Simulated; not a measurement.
# La4Pb2Zn10, a composed functional: a self-consistent calculation at fixed positions

Program: an electronic-structure code (development build), plane waves with its own PAW datasets. The cell is strained, with displaced atoms. It was generated, and needn't be a real material.

## Input

Lengths are in Å, energies in eV and positions fractional. Keys for the starting density, mixing and convergence are left out.

```yaml
crystal:
  lattice:
    - [4.734168, -0.108043, 0.013353]
    - [2.566771, -8.384156, 0.098967]
    - [-0.026888, 0.10055, -8.964857]
  atoms:
    - { symbol: La, position: [0.785563, 0.41424, 0.734325] }
    - { symbol: La, position: [0.242154, 0.586785, 0.239504] }
    - { symbol: La, position: [0.975138, 0.99709, 0.008176] }
    - { symbol: La, position: [0.995172, 0.976767, 0.504451] }
    - { symbol: Pb, position: [0.41211, 0.112474, 0.750907] }
    - { symbol: Pb, position: [0.514622, 0.909418, 0.250462] }
    - { symbol: Zn, position: [0.213271, 0.629985, 0.889761] }
    - { symbol: Zn, position: [0.842288, 0.356307, 0.392171] }
    - { symbol: Zn, position: [0.780753, 0.38441, 0.097521] }
    - { symbol: Zn, position: [0.159476, 0.647297, 0.611324] }
    - { symbol: Zn, position: [0.361097, 0.320935, 0.979179] }
    - { symbol: Zn, position: [0.638252, 0.689909, 0.488171] }
    - { symbol: Zn, position: [0.713703, 0.682866, 0.018794] }
    - { symbol: Zn, position: [0.348174, 0.310761, 0.502789] }
    - { symbol: Zn, position: [0.589051, 0.793984, 0.762392] }
    - { symbol: Zn, position: [0.391133, 0.225657, 0.235233] }
kpoints:
  mp_grid: { grid: [4, 2, 2], shift: [0.5, 0.5, 0.5] }
magnetization:
  spin_polarized: false
scf:
  occupations: { method: fermi_dirac }
  lower_state_search: "off"
hamiltonian:
  pseudopotentials: { kind: paw }
  xc: { exchange: r2scan, correlation: pbe }
basis:
  ecutwfc: 500
```

## Result

- Free energy: -82150.9157 eV per cell, -5134.4322 eV per atom (its zero depends on the PAW datasets)
- Energy extrapolated to zero smearing: -82150.7856 eV per cell
- Valence electrons: 192
- k-points at the start of the run: 8
- Spin: not polarised

Electrons near each atom are the smooth valence density's integral over a sphere (radii in Å: La 1.40, Pb 1.40, Zn 1.40). The spheres may overlap, only waves up to 11 Å⁻¹ are summed, and the values aren't ionic charges.

| Atom | Electrons |
|---|---|
| La 1 | 8.20 |
| La 2 | 8.23 |
| La 3 | 8.13 |
| La 4 | 8.15 |
| Pb 5 | 12.28 |
| Pb 6 | 12.28 |
| Zn 7 | 11.34 |
| Zn 8 | 11.28 |
| Zn 9 | 11.34 |
| Zn 10 | 11.35 |
| Zn 11 | 11.41 |
| Zn 12 | 11.33 |
| Zn 13 | 11.39 |
| Zn 14 | 11.32 |
| Zn 15 | 11.29 |
| Zn 16 | 11.34 |

Long-wave Fourier components of the smooth valence density, as its integral over the cell times exp(-iG·r), in electrons:

| h k l | d, Å | Re | Im |
|---|---|---|---|
| 0 0 1 | 8.963 | 2.02 | 0.18 |
| 0 1 0 | 8.322 | -20.3 | 0.92 |
| 0 1 -1 | 6.167 | 12.8 | -0.46 |
| 0 1 1 | 6.032 | -17.7 | -0.02 |
| 1 1 0 | 4.607 | -21.1 | 0.97 |
| 1 0 0 | 4.495 | -26.5 | -2.86 |
| 0 0 2 | 4.482 | 8.22 | -1.64 |
| 0 2 0 | 4.161 | -25.7 | 3.82 |
| 1 1 -1 | 4.116 | 6.34 | 4.64 |
| 1 1 1 | 4.079 | -6.28 | 3.36 |
| 1 0 1 | 4.020 | 4.76 | 4.35 |
| 1 0 -1 | 4.016 | -10.7 | 0.81 |
| 0 1 -2 | 3.983 | -20.4 | 0.46 |
| 0 1 2 | 3.910 | -17.5 | 1.69 |

This state isn't known to be the ground state.
